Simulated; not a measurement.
# Ge4Ru4Yb2, PBE: a self-consistent calculation at fixed positions

Program: an electronic-structure code (development build), plane waves with its own PAW datasets. The cell is disordered. It was generated, and needn't be a real material.

## Input

Lengths are in Å, energies in eV and positions fractional. Keys for the starting density, mixing and convergence are left out.

```yaml
crystal:
  lattice:
    - [5.994599, -0.01857, -0.427584]
    - [0.160392, 5.567951, 0.162503]
    - [-0.526022, -0.08337, 5.454917]
  atoms:
    - { symbol: Ge, position: [0.206374, 0.054095, 0.802878] }
    - { symbol: Ge, position: [0.867696, 0.599072, 0.912466] }
    - { symbol: Ge, position: [0.613419, 0.277933, 0.443671] }
    - { symbol: Ge, position: [0.552107, 0.836512, 0.26637] }
    - { symbol: Ru, position: [0.924547, 0.815217, 0.532432] }
    - { symbol: Ru, position: [0.493091, 0.759402, 0.697105] }
    - { symbol: Ru, position: [0.174063, 0.027927, 0.250442] }
    - { symbol: Ru, position: [0.171206, 0.416635, 0.5255] }
    - { symbol: Yb, position: [0.313665, 0.467839, 0.051131] }
    - { symbol: Yb, position: [0.731944, 0.14334, 0.969027] }
kpoints:
  mp_grid: { grid: [3, 3, 4], shift: [0.0, 0.0, 0.5] }
magnetization:
  spin_polarized: false
scf:
  occupations: { method: fermi_dirac }
  lower_state_search: "off"
hamiltonian:
  pseudopotentials: { kind: paw }
  xc: pbe
basis:
  ecutwfc: 420
```

## Result

- Free energy: -68283.0116 eV per cell, -6828.3012 eV per atom (its zero depends on the PAW datasets)
- Energy extrapolated to zero smearing: -68282.7894 eV per cell
- Valence electrons: 168
- k-points at the start of the run: 18
- Spin: not polarised

Electrons near each atom are the smooth valence density's integral over a sphere (radii in Å: Ge 1.40, Ru 1.40, Yb 1.40). The spheres may overlap, only waves up to 11 Å⁻¹ are summed, and the values aren't ionic charges.

| Atom | Electrons |
|---|---|
| Ge 1 | 13.32 |
| Ge 2 | 13.07 |
| Ge 3 | 12.85 |
| Ge 4 | 13.32 |
| Ru 5 | 15.22 |
| Ru 6 | 15.21 |
| Ru 7 | 15.18 |
| Ru 8 | 15.04 |
| Yb 9 | 22.37 |
| Yb 10 | 22.26 |

Long-wave Fourier components of the smooth valence density, as its integral over the cell times exp(-iG·r), in electrons:

| h k l | d, Å | Re | Im |
|---|---|---|---|
| 1 0 0 | 5.924 | -8.70 | -7.97 |
| 0 1 0 | 5.570 | 6.15 | -2.25 |
| 0 0 1 | 5.404 | 10.9 | 3.18 |
| 1 0 -1 | 4.372 | 1.97 | -4.84 |
| 1 1 0 | 4.111 | -1.99 | 13.4 |
| 1 -1 0 | 4.007 | 7.30 | 13.6 |
| 0 1 1 | 3.908 | -10.9 | -16.5 |
| 0 1 -1 | 3.849 | 3.15 | -9.69 |
| 1 0 1 | 3.697 | -10.9 | 11.5 |
| 1 1 -1 | 3.450 | 3.35 | 9.90 |
| 1 -1 -1 | 3.428 | -11.3 | 14.2 |
| 1 1 1 | 3.119 | 15.1 | 1.19 |
| 1 -1 1 | 3.043 | -2.13 | 8.39 |
| 2 0 0 | 2.962 | -23.0 | -9.92 |

This state isn't known to be the ground state.
